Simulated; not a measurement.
# OCF4, PBE: a self-consistent calculation at fixed positions

Program: an electronic-structure code (development build), plane waves with its own PAW datasets. The system is an isolated atom, molecule or cluster in a periodic box.

## Input

Lengths are in Å, energies in eV and positions fractional. Keys for the starting density, mixing and convergence are left out.

```yaml
crystal:
  lattice:
    - [10.358138, 0.0, 0.0]
    - [0.0, 10.876692, 0.0]
    - [0.0, 0.0, 10.588518]
  atoms:
    - { symbol: O, position: [0.543625851, 0.485785022, 0.601854931] }
    - { symbol: C, position: [0.497701115, 0.506805957, 0.474971248] }
    - { symbol: F, position: [0.584209628, 0.383754436, 0.605801418] }
    - { symbol: F, position: [0.597033858, 0.493534095, 0.394198582] }
    - { symbol: F, position: [0.441139867, 0.616245564, 0.45914977] }
    - { symbol: F, position: [0.402966142, 0.424863008, 0.447077112] }
kpoints:
  mp_grid: { grid: [1, 1, 1], shift: [0.0, 0.0, 0.0] }
magnetization:
  spin_polarized: false
scf:
  occupations: { method: fermi_dirac }
  lower_state_search: "off"
hamiltonian:
  pseudopotentials: { kind: paw }
  xc: pbe
basis:
  ecutwfc: 420
```

## Result

- Free energy: -4044.1120 eV per cell, -674.0187 eV per atom (its zero depends on the PAW datasets)
- Energy extrapolated to zero smearing: -4044.1120 eV per cell
- Valence electrons: 38
- k-points at the start of the run: 1
- Spin: not polarised

Electrons near each atom are the smooth valence density's integral over a sphere (radii in Å: O 0.95, C 1.06, F 0.96). The spheres may overlap, only waves up to 11 Å⁻¹ are summed, and the values aren't ionic charges.

| Atom | Electrons |
|---|---|
| O 1 | 6.40 |
| C 2 | 5.78 |
| F 3 | 7.20 |
| F 4 | 6.84 |
| F 5 | 6.85 |
| F 6 | 6.84 |

Long-wave Fourier components of the smooth valence density, as its integral over the cell times exp(-iG·r), in electrons:

| h k l | d, Å | Re | Im |
|---|---|---|---|
| 0 1 0 | 10.877 | -32.7 | -3.75 |
| 0 0 1 | 10.588 | -32.2 | -1.09 |
| 1 0 0 | 10.358 | -32.8 | 2.48 |
| 0 1 1 | 7.587 | 30.6 | 4.00 |
| 0 1 -1 | 7.587 | 24.6 | 1.09 |
| 1 1 0 | 7.501 | 30.6 | 0.14 |
| 1 -1 0 | 7.501 | 25.8 | -5.32 |
| 1 0 1 | 7.404 | 25.3 | -0.36 |
| 1 0 -1 | 7.404 | 30.3 | -1.36 |
| 1 1 1 | 6.121 | -26.8 | 0.11 |
| 1 1 -1 | 6.121 | -24.6 | -1.29 |
| 1 -1 1 | 6.121 | -17.7 | 0.59 |
| 1 -1 -1 | 6.121 | -26.3 | 5.16 |
| 0 2 0 | 5.438 | 19.9 | 6.37 |

This state isn't known to be the ground state.
